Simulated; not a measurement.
# Ni4Sb4Dy4, PBE: a self-consistent calculation at fixed positions

Program: an electronic-structure code (development build), plane waves with its own PAW datasets. The cell is strained, with displaced atoms. It was generated, and needn't be a real material.

## Input

Lengths are in Å, energies in eV and positions fractional. Keys for the starting density, mixing and convergence are left out.

```yaml
crystal:
  lattice:
    - [-3.139306, 6.277958, 3.140721]
    - [3.132673, -3.141882, 6.280616]
    - [3.134645, 3.138089, -0.002882]
  atoms:
    - { symbol: Ni, position: [0.111189, 0.189661, 0.47772] }
    - { symbol: Ni, position: [0.119922, 0.693328, 0.917498] }
    - { symbol: Ni, position: [0.631186, 0.921718, 0.210103] }
    - { symbol: Ni, position: [0.623192, 0.455537, 0.663716] }
    - { symbol: Sb, position: [0.999845, 0.005717, 0.045749] }
    - { symbol: Sb, position: [0.007179, 0.509363, 0.477192] }
    - { symbol: Sb, position: [0.492865, 0.769306, 0.720014] }
    - { symbol: Sb, position: [0.497661, 0.251154, 0.281625] }
    - { symbol: Dy, position: [0.279145, 0.367804, 0.852994] }
    - { symbol: Dy, position: [0.243086, 0.871666, 0.415999] }
    - { symbol: Dy, position: [0.745511, 0.098691, 0.638339] }
    - { symbol: Dy, position: [0.762115, 0.624386, 0.072621] }
kpoints:
  mp_grid: { grid: [3, 3, 4], shift: [0.0, 0.5, 0.0] }
magnetization:
  spin_polarized: false
scf:
  occupations: { method: fermi_dirac }
  lower_state_search: "off"
hamiltonian:
  pseudopotentials: { kind: paw }
  xc: pbe
basis:
  ecutwfc: 420
```

## Result

- Free energy: -91711.4460 eV per cell, -7642.6205 eV per atom (its zero depends on the PAW datasets)
- Energy extrapolated to zero smearing: -91709.8797 eV per cell
- Valence electrons: 212
- k-points at the start of the run: 19
- Spin: not polarised

Electrons near each atom are the smooth valence density's integral over a sphere (radii in Å: Ni 1.38, Sb 1.40, Dy 1.40). The spheres may overlap, only waves up to 11 Å⁻¹ are summed, and the values aren't ionic charges.

| Atom | Electrons |
|---|---|
| Ni 1 | 17.79 |
| Ni 2 | 17.90 |
| Ni 3 | 17.94 |
| Ni 4 | 17.82 |
| Sb 5 | 13.34 |
| Sb 6 | 13.28 |
| Sb 7 | 13.37 |
| Sb 8 | 13.30 |
| Dy 9 | 18.09 |
| Dy 10 | 18.13 |
| Dy 11 | 18.11 |
| Dy 12 | 18.13 |

Long-wave Fourier components of the smooth valence density, as its integral over the cell times exp(-iG·r), in electrons:

| h k l | d, Å | Re | Im |
|---|---|---|---|
| 0 1 0 | 7.574 | 2.79 | 5.68 |
| 1 0 0 | 7.251 | 0.07 | 0.67 |
| 1 -1 0 | 5.759 | 5.44 | -0.50 |
| 1 1 0 | 4.836 | -1.64 | 3.15 |
| 1 0 1 | 4.242 | 9.49 | 3.03 |
| 0 0 1 | 4.241 | -10.9 | 8.59 |
| 0 2 0 | 3.787 | 1.91 | 1.75 |
| 1 -1 1 | 3.786 | 5.51 | -3.44 |
| 0 1 1 | 3.780 | -4.92 | 0.14 |
| 0 1 -1 | 3.626 | -16.4 | 55.4 |
| 2 0 0 | 3.625 | -12.3 | -53.3 |
| 1 -2 0 | 3.624 | -18.7 | 72.2 |
| 1 1 1 | 3.621 | -14.7 | 52.7 |
| 2 -1 0 | 3.516 | -7.24 | -0.37 |

This state isn't known to be the ground state.
